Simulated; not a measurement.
# BC2Sr6, a composed functional: a self-consistent calculation at fixed positions

Program: an electronic-structure code (development build), plane waves with its own PAW datasets. The cell is a known structure type with other elements put in, at an estimated volume. It was generated, and needn't be a real material.

## Input

Lengths are in Å, energies in eV and positions fractional. Keys for the starting density, mixing and convergence are left out.

```yaml
crystal:
  lattice:
    - [7.791068, 0.0, 0.0]
    - [-3.895534, 6.747269, 0.0]
    - [0.0, 0.0, 3.694536]
  atoms:
    - { symbol: B, position: [0.0, 0.0, 0.5] }
    - { symbol: C, position: [0.3333, 0.6667, 0.0] }
    - { symbol: C, position: [0.6667, 0.3333, 0.0] }
    - { symbol: Sr, position: [0.608, 0.0, 0.5] }
    - { symbol: Sr, position: [0.392, 0.392, 0.5] }
    - { symbol: Sr, position: [0.0, 0.608, 0.5] }
    - { symbol: Sr, position: [0.247, 0.0, 0.0] }
    - { symbol: Sr, position: [0.753, 0.753, 0.0] }
    - { symbol: Sr, position: [0.0, 0.247, 0.0] }
kpoints:
  mp_grid: { grid: [3, 3, 5], shift: [0.0, 0.0, 0.0] }
magnetization:
  spin_polarized: false
scf:
  occupations: { method: gaussian, width: 0.0254 }
  lower_state_search: "off"
hamiltonian:
  pseudopotentials: { kind: paw }
  xc: { exchange: r2scan, correlation: pbe }
total_charge: 2
basis:
  ecutwfc: 500
```

## Result

- Free energy: -21999.9664 eV per cell, -2444.4407 eV per atom (its zero depends on the PAW datasets)
- Energy extrapolated to zero smearing: -21999.9651 eV per cell
- Valence electrons: 69
- k-points at the start of the run: 12
- Spin: not polarised

Electrons near each atom are the smooth valence density's integral over a sphere (radii in Å: B 1.15, C 1.06, Sr 1.40). The spheres may overlap, only waves up to 11 Å⁻¹ are summed, and the values aren't ionic charges.

| Atom | Electrons |
|---|---|
| B 1 | 2.63 |
| C 2 | 3.24 |
| C 3 | 3.24 |
| Sr 4 | 8.06 |
| Sr 5 | 8.06 |
| Sr 6 | 8.06 |
| Sr 7 | 8.20 |
| Sr 8 | 8.20 |
| Sr 9 | 8.20 |

Long-wave Fourier components of the smooth valence density, as its integral over the cell times exp(-iG·r), in electrons:

| h k l | d, Å | Re | Im |
|---|---|---|---|
| 0 1 0 | 6.747 | 2.96 | 0.00 |
| 1 0 0 | 6.747 | 2.96 | 0.00 |
| 1 -1 0 | 6.747 | 2.96 | 0.00 |
| 1 1 0 | 3.896 | -5.42 | 1.61 |
| 2 -1 0 | 3.896 | -5.42 | -1.61 |
| 1 -2 0 | 3.896 | -5.42 | 1.61 |
| 0 0 1 | 3.695 | 4.09 | 0.00 |
| 0 2 0 | 3.374 | 1.36 | 0.00 |
| 2 0 0 | 3.374 | 1.36 | 0.00 |
| 2 -2 0 | 3.374 | 1.37 | 0.00 |
| 0 1 1 | 3.240 | 3.46 | 0.00 |
| 0 1 -1 | 3.240 | 3.46 | 0.00 |
| 1 0 1 | 3.240 | 3.46 | 0.00 |
| 1 0 -1 | 3.240 | 3.46 | 0.00 |

This state isn't known to be the ground state.
